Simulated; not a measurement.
# Fe4P4, PBE: a self-consistent calculation at fixed positions

Program: an electronic-structure code (development build), plane waves with its own PAW datasets. The cell is a known structure type with other elements put in, at an estimated volume. It was generated, and needn't be a real material.

## Input

Lengths are in Å, energies in eV and positions fractional. Keys for the starting density, mixing and convergence are left out.

```yaml
crystal:
  lattice:
    - [5.846792, 0.0, 0.0]
    - [0.0, 5.275498, 0.0]
    - [0.0, 0.0, 3.271604]
  atoms:
    - { symbol: Fe, position: [0.19, 0.01, 0.25] }
    - { symbol: Fe, position: [0.81, 0.99, 0.75] }
    - { symbol: Fe, position: [0.69, 0.49, 0.75] }
    - { symbol: Fe, position: [0.31, 0.51, 0.25] }
    - { symbol: P, position: [0.58, 0.2, 0.25] }
    - { symbol: P, position: [0.42, 0.8, 0.75] }
    - { symbol: P, position: [0.08, 0.3, 0.75] }
    - { symbol: P, position: [0.92, 0.7, 0.25] }
kpoints:
  mp_grid: { grid: [3, 4, 6], shift: [0.5, 0.0, 0.5] }
magnetization:
  spin_polarized: false
scf:
  occupations: { method: gaussian, width: 0.1273 }
  lower_state_search: "off"
hamiltonian:
  pseudopotentials: { kind: paw }
  xc: pbe
basis:
  ecutwfc: 420
```

## Result

- Free energy: -20948.6153 eV per cell, -2618.5769 eV per atom (its zero depends on the PAW datasets)
- Energy extrapolated to zero smearing: -20948.5630 eV per cell
- Valence electrons: 84
- k-points at the start of the run: 18
- Spin: not polarised

Electrons near each atom are the smooth valence density's integral over a sphere (radii in Å: Fe 1.40, P 1.39). The spheres may overlap, only waves up to 11 Å⁻¹ are summed, and the values aren't ionic charges.

| Atom | Electrons |
|---|---|
| Fe 1 | 16.22 |
| Fe 2 | 16.22 |
| Fe 3 | 16.22 |
| Fe 4 | 16.22 |
| P 5 | 4.87 |
| P 6 | 4.87 |
| P 7 | 4.87 |
| P 8 | 4.87 |

Long-wave Fourier components of the smooth valence density, as its integral over the cell times exp(-iG·r), in electrons:

| h k l | d, Å | Re | Im |
|---|---|---|---|
| 1 1 0 | 3.917 | 16.2 | 0.00 |
| 1 -1 0 | 3.917 | 16.2 | 0.00 |
| 2 0 0 | 2.923 | -29.4 | 0.00 |
| 1 0 1 | 2.855 | -38.4 | 0.00 |
| 1 0 -1 | 2.855 | 38.4 | 0.00 |
| 0 2 0 | 2.638 | 37.8 | 0.00 |
| 2 1 0 | 2.557 | -5.35 | 0.00 |
| 2 -1 0 | 2.557 | 5.35 | 0.00 |
| 1 1 1 | 2.511 | 2.59 | 0.00 |
| 1 1 -1 | 2.511 | -2.59 | 0.00 |
| 1 -1 1 | 2.511 | -2.59 | 0.00 |
| 1 -1 -1 | 2.511 | 2.59 | 0.00 |
| 1 2 0 | 2.404 | -3.60 | 0.00 |
| 1 -2 0 | 2.404 | 3.60 | 0.00 |

This state isn't known to be the ground state.
